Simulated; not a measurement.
# Fe2Cl2O2, PBE +U: a self-consistent calculation at fixed positions

Program: an electronic-structure code (development build), plane waves with its own PAW datasets. The cell matches entry 1010645 of the Crystallography Open Database, at 0.976 times its volume per atom.

## Input

Lengths are in Å, energies in eV and positions fractional. Keys for the starting density, mixing and convergence are left out.

```yaml
crystal:
  lattice:
    - [3.71918491, 0.0, 0.0]
    - [0.0, 7.58713721, 0.0]
    - [0.0, 0.0, 3.27288272]
  atoms:
    - { symbol: Fe, position: [0.0, 0.097, 0.5] }
    - { symbol: Fe, position: [0.5, 0.903, 0.0] }
    - { symbol: Cl, position: [0.0, 0.305, 0.0] }
    - { symbol: Cl, position: [0.5, 0.695, 0.5] }
    - { symbol: O, position: [0.0, 0.917, 0.0] }
    - { symbol: O, position: [0.5, 0.083, 0.5] }
kpoints:
  mp_grid: { grid: [5, 3, 6], shift: [0.0, 0.0, 0.5] }
magnetization:
  spin_polarized: true
scf:
  occupations: { method: fermi_dirac }
hamiltonian:
  pseudopotentials: { kind: paw }
  xc: pbe
  hubbard:
    projectors: all-electron-ortho-atomic
    sites: [{ species: Fe, l: d, u_eff: 2.38 }]
total_charge: 1
basis:
  ecutwfc: 420
```

## Result

- Free energy: -12259.1089 eV per cell, -2043.1848 eV per atom (its zero depends on the PAW datasets)
- Energy extrapolated to zero smearing: -12259.0802 eV per cell
- Valence electrons: 57
- k-points at the start of the run: 45 (the crystal's symmetry wasn't imposed)
- Spin: collinear
- Total spin moment of the cell: about 0.0 μB

Electrons near each atom are the smooth valence density's integral over a sphere (radii in Å: Fe 1.40, Cl 1.28, O 0.95). The spheres may overlap, only waves up to 11 Å⁻¹ are summed, and the values aren't ionic charges. The spin moments are the program's own, from other spheres that don't overlap.

| Atom | Electrons | Spin moment, μB |
|---|---|---|
| Fe 1 | 16.04 | 3.41 |
| Fe 2 | 16.04 | -3.41 |
| Cl 3 | 6.14 | 0.20 |
| Cl 4 | 6.14 | -0.20 |
| O 5 | 5.69 | -0.03 |
| O 6 | 5.69 | 0.03 |

Long-wave Fourier components of the smooth valence density, as its integral over the cell times exp(-iG·r), in electrons:

| h k l | d, Å | Re | Im |
|---|---|---|---|
| 0 1 0 | 7.587 | 29.9 | 0.00 |
| 0 2 0 | 3.794 | 6.55 | 0.00 |
| 1 1 0 | 3.340 | 0.00 | -16.1 |
| 1 -1 0 | 3.340 | 0.00 | 16.1 |
| 0 1 1 | 3.005 | 0.00 | 10.6 |
| 0 1 -1 | 3.005 | 0.00 | 10.6 |
| 1 2 0 | 2.656 | 0.00 | -9.12 |
| 1 -2 0 | 2.656 | 0.00 | 9.12 |
| 0 3 0 | 2.529 | -0.77 | 0.00 |
| 0 2 1 | 2.478 | 0.00 | 28.3 |
| 0 2 -1 | 2.478 | 0.00 | 28.3 |
| 1 0 1 | 2.457 | -7.20 | 0.00 |
| 1 0 -1 | 2.457 | -7.20 | 0.00 |
| 1 1 1 | 2.337 | -10.7 | 0.00 |

This state isn't known to be the ground state.
